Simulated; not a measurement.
# Rb2Al4S6Se, revPBE: a self-consistent calculation at fixed positions

Program: an electronic-structure code (development build), plane waves with its own PAW datasets. The cell is a crystal's, with a point defect. It was generated, and needn't be a real material.

## Input

Lengths are in Å, energies in eV and positions fractional. Keys for the starting density, mixing and convergence are left out.

```yaml
crystal:
  lattice:
    - [4.816736, 5.896157, -0.021351]
    - [4.816979, -5.896356, 0.006618]
    - [0.0087, 0.013545, -5.75032]
  atoms:
    - { symbol: Rb, position: [0.655865, 0.323634, 0.761796] }
    - { symbol: Rb, position: [0.336298, 0.665053, 0.248349] }
    - { symbol: Al, position: [0.836332, 0.848701, 0.018839] }
    - { symbol: Al, position: [0.13218, 0.140429, 0.496934] }
    - { symbol: Al, position: [0.137751, 0.133676, 0.996545] }
    - { symbol: Al, position: [0.865293, 0.861977, 0.488265] }
    - { symbol: S, position: [0.121658, 0.879514, 0.740189] }
    - { symbol: S, position: [0.890233, 0.103913, 0.245546] }
    - { symbol: S, position: [0.596779, 0.823632, 0.76357] }
    - { symbol: S, position: [0.388078, 0.166347, 0.253116] }
    - { symbol: S, position: [0.84019, 0.62102, 0.242936] }
    - { symbol: S, position: [0.175596, 0.386964, 0.758608] }
    - { symbol: Se, position: [0.622701, 0.024515, 0.344518] }
kpoints:
  mp_grid: { grid: [3, 3, 3], shift: [0.5, 0.5, 0.5] }
magnetization:
  spin_polarized: false
scf:
  occupations: { method: fermi_dirac }
  lower_state_search: "off"
hamiltonian:
  pseudopotentials: { kind: paw }
  xc: revpbe
basis:
  ecutwfc: 420
```

## Result

- Free energy: -19609.4210 eV per cell, -1508.4170 eV per atom (its zero depends on the PAW datasets)
- Energy extrapolated to zero smearing: -19609.3299 eV per cell
- Valence electrons: 82
- k-points at the start of the run: 14
- Spin: not polarised

Electrons near each atom are the smooth valence density's integral over a sphere (radii in Å: Rb 1.40, Al 1.40, S 1.32, Se 1.40). The spheres may overlap, only waves up to 11 Å⁻¹ are summed, and the values aren't ionic charges.

| Atom | Electrons |
|---|---|
| Rb 1 | 7.45 |
| Rb 2 | 7.47 |
| Al 3 | 2.44 |
| Al 4 | 2.36 |
| Al 5 | 2.37 |
| Al 6 | 2.44 |
| S 7 | 5.38 |
| S 8 | 5.90 |
| S 9 | 5.30 |
| S 10 | 5.45 |
| S 11 | 5.44 |
| S 12 | 5.32 |
| Se 13 | 15.52 |

Long-wave Fourier components of the smooth valence density, as its integral over the cell times exp(-iG·r), in electrons:

| h k l | d, Å | Re | Im |
|---|---|---|---|
| 0 1 0 | 7.461 | 18.3 | -1.61 |
| 1 0 0 | 7.460 | -8.66 | 9.44 |
| 1 -1 0 | 5.896 | -5.74 | 8.57 |
| 0 0 1 | 5.750 | -6.70 | -12.1 |
| 1 1 0 | 4.817 | -4.67 | 11.6 |
| 1 0 1 | 4.566 | 10.0 | 2.36 |
| 0 1 -1 | 4.556 | -10.0 | 12.4 |
| 0 1 1 | 4.553 | -5.87 | -10.3 |
| 1 0 -1 | 4.543 | -0.64 | -11.0 |
| 1 -1 1 | 4.126 | 13.9 | 4.00 |
| 1 -1 -1 | 4.107 | -2.32 | -11.2 |
| 0 2 0 | 3.730 | 3.25 | -4.35 |
| 2 0 0 | 3.730 | -5.78 | -12.4 |
| 1 1 1 | 3.698 | 12.0 | 0.90 |

This state isn't known to be the ground state.
